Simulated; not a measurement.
# S2KCr, PBE: a self-consistent calculation at fixed positions

Program: an electronic-structure code (development build), plane waves with its own PAW datasets. The cell is strained, with displaced atoms. It was generated, and needn't be a real material.

## Input

Lengths are in Å, energies in eV and positions fractional. Keys for the starting density, mixing and convergence are left out.

```yaml
crystal:
  lattice:
    - [3.581149, 0.084463, -0.03675]
    - [-1.717427, 2.973511, 0.086945]
    - [-0.12041, -1.856134, 7.176863]
  atoms:
    - { symbol: S, position: [0.399228, 0.488704, 0.84349] }
    - { symbol: S, position: [0.771955, 0.433883, 0.136085] }
    - { symbol: K, position: [0.474789, 0.00564, 0.508962] }
    - { symbol: Cr, position: [0.003399, 0.939804, 0.988966] }
kpoints:
  mp_grid: { grid: [6, 6, 3], shift: [0.5, 0.5, 0.5] }
magnetization:
  spin_polarized: false
scf:
  occupations: { method: fermi_dirac }
  lower_state_search: "off"
hamiltonian:
  pseudopotentials: { kind: paw }
  xc: pbe
basis:
  ecutwfc: 420
```

## Result

- Free energy: -6720.8381 eV per cell, -1680.2095 eV per atom (its zero depends on the PAW datasets)
- Energy extrapolated to zero smearing: -6720.7755 eV per cell
- Valence electrons: 35
- k-points at the start of the run: 54
- Spin: not polarised

Electrons near each atom are the smooth valence density's integral over a sphere (radii in Å: S 1.32, K 1.40, Cr 1.40). The spheres may overlap, only waves up to 11 Å⁻¹ are summed, and the values aren't ionic charges.

| Atom | Electrons |
|---|---|
| S 1 | 5.68 |
| S 2 | 5.63 |
| K 3 | 7.89 |
| Cr 4 | 14.22 |

Long-wave Fourier components of the smooth valence density, as its integral over the cell times exp(-iG·r), in electrons:

| h k l | d, Å | Re | Im |
|---|---|---|---|
| 0 0 1 | 7.216 | 11.4 | 1.74 |
| 0 0 2 | 3.608 | 14.1 | 0.54 |
| 1 0 0 | 3.112 | 2.59 | 0.13 |
| 1 0 -1 | 3.015 | 10.1 | 3.27 |
| 1 -1 0 | 3.000 | 4.60 | -5.48 |
| 0 1 -1 | 2.964 | 1.55 | 2.34 |
| 0 1 0 | 2.935 | 8.64 | 2.07 |
| 1 -1 1 | 2.872 | 11.1 | -0.18 |
| 1 0 1 | 2.723 | 15.3 | -0.08 |
| 1 -1 -1 | 2.679 | 14.8 | -5.73 |
| 0 1 -2 | 2.582 | 14.2 | 2.53 |
| 1 0 -2 | 2.538 | 1.85 | -0.57 |
| 0 1 1 | 2.526 | 0.72 | 3.18 |
| 1 -1 2 | 2.427 | 1.13 | -0.35 |

This state isn't known to be the ground state.
